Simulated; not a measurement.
# Bi4La2Au2, r2SCAN0: a self-consistent calculation at fixed positions

Program: an electronic-structure code (development build), plane waves with its own PAW datasets. The cell is a known structure type with other elements put in, at an estimated volume. It was generated, and needn't be a real material.

## Input

Lengths are in Å, energies in eV and positions fractional. Keys for the starting density, mixing and convergence are left out.

```yaml
crystal:
  lattice:
    - [4.691159, 0.0, 0.0]
    - [0.0, 4.691159, 0.0]
    - [0.0, 0.0, 10.050008]
  atoms:
    - { symbol: Bi, position: [0.25, 0.25, 0.8174] }
    - { symbol: Bi, position: [0.75, 0.75, 0.1826] }
    - { symbol: La, position: [0.75, 0.75, 0.7617] }
    - { symbol: La, position: [0.25, 0.25, 0.2383] }
    - { symbol: Bi, position: [0.75, 0.25, 0.5] }
    - { symbol: Bi, position: [0.25, 0.75, 0.5] }
    - { symbol: Au, position: [0.75, 0.25, 0.0] }
    - { symbol: Au, position: [0.25, 0.75, 0.0] }
kpoints:
  mp_grid: { grid: [3, 3, 1], shift: [0, 0, 0] }
magnetization:
  spin_polarized: false
scf:
  occupations: { method: fermi_dirac }
hamiltonian:
  pseudopotentials: { kind: paw }
  xc: r2scan0
basis:
  ecutwfc: 500
```

## Result

The hybrid ran on the mesh above. Its free energy and density were then corrected to a 4×4×2 mesh, by adding the change that an r2SCAN run showed between the two meshes.

- Free energy: -88490.6946 eV per cell, -11061.3368 eV per atom (its zero depends on the PAW datasets)
- Valence electrons: 120
- k-points at the start of the run: 3
- Spin: not polarised

Electrons near each atom are the smooth valence density's integral over a sphere (radii in Å: Bi 1.40, La 1.40, Au 1.40). The spheres may overlap, only waves up to 11 Å⁻¹ are summed, and the values aren't ionic charges.

| Atom | Electrons |
|---|---|
| Bi 1 | 12.94 |
| Bi 2 | 12.94 |
| La 3 | 8.11 |
| La 4 | 8.11 |
| Bi 5 | 12.86 |
| Bi 6 | 12.86 |
| Au 7 | 17.89 |
| Au 8 | 17.89 |

Long-wave Fourier components of the smooth valence density, as its integral over the cell times exp(-iG·r), in electrons:

| h k l | d, Å | Re | Im |
|---|---|---|---|
| 0 0 1 | 10.050 | 21.2 | 0.00 |
| 0 0 2 | 5.025 | 25.2 | 0.00 |
| 0 1 1 | 4.251 | 6.98 | 0.00 |
| 0 1 -1 | 4.251 | -6.98 | 0.00 |
| 1 0 1 | 4.251 | 6.98 | 0.00 |
| 1 0 -1 | 4.251 | -6.98 | 0.00 |
| 0 1 2 | 3.429 | 12.1 | 0.00 |
| 0 1 -2 | 3.429 | -12.1 | 0.00 |
| 1 0 2 | 3.429 | 12.1 | 0.00 |
| 1 0 -2 | 3.429 | -12.1 | 0.00 |
| 0 0 3 | 3.350 | -10.8 | 0.00 |
| 1 1 0 | 3.317 | 16.5 | 0.00 |
| 1 -1 0 | 3.317 | -16.5 | 0.00 |
| 1 1 1 | 3.150 | 0.44 | 0.00 |

This state isn't known to be the ground state.
